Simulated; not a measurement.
# Sc4Ce4Si4, PBE: a self-consistent calculation at fixed positions

Program: an electronic-structure code (development build), plane waves with its own PAW datasets. The cell is strained, with displaced atoms. It was generated, and needn't be a real material.

## Input

Lengths are in Å, energies in eV and positions fractional. Keys for the starting density, mixing and convergence are left out.

```yaml
crystal:
  lattice:
    - [-2.065759, 2.084366, 7.958337]
    - [4.279769, -0.047692, 0.053332]
    - [-0.095383, 8.681894, -0.119708]
  atoms:
    - { symbol: Sc, position: [0.979561, 0.006916, 0.256545] }
    - { symbol: Sc, position: [0.024011, 0.960939, 0.737697] }
    - { symbol: Sc, position: [0.972551, 0.476905, 0.985841] }
    - { symbol: Sc, position: [0.035349, 0.463343, 0.502515] }
    - { symbol: Ce, position: [0.643089, 0.354562, 0.80823] }
    - { symbol: Ce, position: [0.669843, 0.33891, 0.370264] }
    - { symbol: Ce, position: [0.325636, 0.723263, 0.660452] }
    - { symbol: Ce, position: [0.37269, 0.707135, 0.148483] }
    - { symbol: Si, position: [0.246134, 0.111468, 0.913312] }
    - { symbol: Si, position: [0.278058, 0.133426, 0.460752] }
    - { symbol: Si, position: [0.760053, 0.868156, 0.512795] }
    - { symbol: Si, position: [0.787469, 0.918444, 0.072509] }
kpoints:
  mp_grid: { grid: [3, 4, 2], shift: [0.5, 0.5, 0.0] }
magnetization:
  spin_polarized: false
scf:
  occupations: { method: fermi_dirac }
  lower_state_search: "off"
hamiltonian:
  pseudopotentials: { kind: paw }
  xc: pbe
basis:
  ecutwfc: 420
```

## Result

- Free energy: -37392.2593 eV per cell, -3116.0216 eV per atom (its zero depends on the PAW datasets)
- Energy extrapolated to zero smearing: -37391.6840 eV per cell
- Valence electrons: 108
- k-points at the start of the run: 12
- Spin: not polarised

Electrons near each atom are the smooth valence density's integral over a sphere (radii in Å: Sc 1.40, Ce 1.40, Si 1.40). The spheres may overlap, only waves up to 11 Å⁻¹ are summed, and the values aren't ionic charges.

| Atom | Electrons |
|---|---|
| Sc 1 | 9.68 |
| Sc 2 | 9.71 |
| Sc 3 | 9.62 |
| Sc 4 | 9.62 |
| Ce 5 | 9.26 |
| Ce 6 | 9.45 |
| Ce 7 | 9.50 |
| Ce 8 | 9.22 |
| Si 9 | 3.29 |
| Si 10 | 3.39 |
| Si 11 | 3.52 |
| Si 12 | 3.38 |

Long-wave Fourier components of the smooth valence density, as its integral over the cell times exp(-iG·r), in electrons:

| h k l | d, Å | Re | Im |
|---|---|---|---|
| 0 0 1 | 8.434 | -4.83 | 3.36 |
| 1 0 0 | 8.011 | 16.7 | -0.24 |
| 1 0 1 | 6.648 | 4.92 | 1.35 |
| 1 0 -1 | 5.223 | -5.50 | 0.93 |
| 0 0 2 | 4.217 | -4.37 | 0.15 |
| 1 0 2 | 4.160 | -9.86 | 1.32 |
| 0 1 0 | 4.158 | -4.55 | 0.44 |
| 1 -1 0 | 4.109 | -8.33 | -1.52 |
| 2 0 0 | 4.005 | 12.0 | 0.82 |
| 2 0 1 | 4.004 | 11.4 | 7.34 |
| 1 -1 1 | 3.827 | 8.53 | -2.50 |
| 0 1 1 | 3.782 | -1.30 | 0.57 |
| 0 1 -1 | 3.679 | 0.87 | 4.20 |
| 1 -1 -1 | 3.573 | -7.15 | 1.89 |

This state isn't known to be the ground state.
